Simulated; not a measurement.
# Pd4Th4, a composed functional: a self-consistent calculation at fixed positions

Program: an electronic-structure code (development build), plane waves with its own PAW datasets. The cell is strained, with displaced atoms. It was generated, and needn't be a real material.

## Input

Lengths are in Å, energies in eV and positions fractional. Keys for the starting density, mixing and convergence are left out.

```yaml
crystal:
  lattice:
    - [7.46459, -0.152967, -0.049439]
    - [-0.096456, 4.868079, 0.035752]
    - [-0.039938, 0.045802, 5.811617]
  atoms:
    - { symbol: Pd, position: [0.025223, 0.248315, 0.639318] }
    - { symbol: Pd, position: [0.459163, 0.760052, 0.12878] }
    - { symbol: Pd, position: [0.520617, 0.251211, 0.861161] }
    - { symbol: Pd, position: [0.968802, 0.755229, 0.375799] }
    - { symbol: Th, position: [0.189631, 0.246889, 0.121859] }
    - { symbol: Th, position: [0.29026, 0.768154, 0.63817] }
    - { symbol: Th, position: [0.672614, 0.272016, 0.359403] }
    - { symbol: Th, position: [0.82154, 0.744291, 0.873912] }
kpoints:
  mp_grid: { grid: [3, 4, 3], shift: [0.0, 0.0, 0.5] }
magnetization:
  spin_polarized: false
scf:
  occupations: { method: fermi_dirac, width: 0.026 }
  lower_state_search: "off"
hamiltonian:
  pseudopotentials: { kind: paw }
  xc:
    exchange: { pbe: { weight: 1.0, kappa: 0.905, mu: 0.1407 } }
    correlation: lyp
basis:
  ecutwfc: 420
```

## Result

- Free energy: -79871.7141 eV per cell, -9983.9643 eV per atom (its zero depends on the PAW datasets)
- Energy extrapolated to zero smearing: -79871.7062 eV per cell
- Valence electrons: 120
- k-points at the start of the run: 19
- Spin: not polarised

Electrons near each atom are the smooth valence density's integral over a sphere (radii in Å: Pd 1.40, Th 1.40). The spheres may overlap, only waves up to 11 Å⁻¹ are summed, and the values aren't ionic charges.

| Atom | Electrons |
|---|---|
| Pd 1 | 17.36 |
| Pd 2 | 17.34 |
| Pd 3 | 17.34 |
| Pd 4 | 17.37 |
| Th 5 | 8.50 |
| Th 6 | 8.50 |
| Th 7 | 8.45 |
| Th 8 | 8.46 |

Long-wave Fourier components of the smooth valence density, as the integral over the cell of the density times exp(-iG·r), in electrons:

| h k l | d, Å | Re | Im |
|---|---|---|---|
| 1 0 0 | 7.460 | 1.02 | -2.58 |
| 0 0 1 | 5.811 | 0.96 | 1.78 |
| 0 1 0 | 4.865 | 1.19 | -0.01 |
| 1 0 -1 | 4.613 | -32.5 | -3.46 |
| 1 0 1 | 4.555 | -31.2 | -0.02 |
| 1 -1 0 | 4.152 | -0.47 | -3.99 |
| 1 1 0 | 4.002 | 0.51 | 0.07 |
| 0 1 1 | 3.758 | 24.1 | -0.58 |
| 2 0 0 | 3.730 | 34.9 | 2.76 |
| 0 1 -1 | 3.703 | -23.8 | -0.48 |
| 1 -1 -1 | 3.410 | 4.32 | 1.36 |
| 1 -1 1 | 3.347 | 4.36 | 2.58 |
| 1 1 1 | 3.304 | -6.22 | -1.81 |
| 1 1 -1 | 3.288 | -5.57 | -0.73 |

This state isn't known to be the ground state.
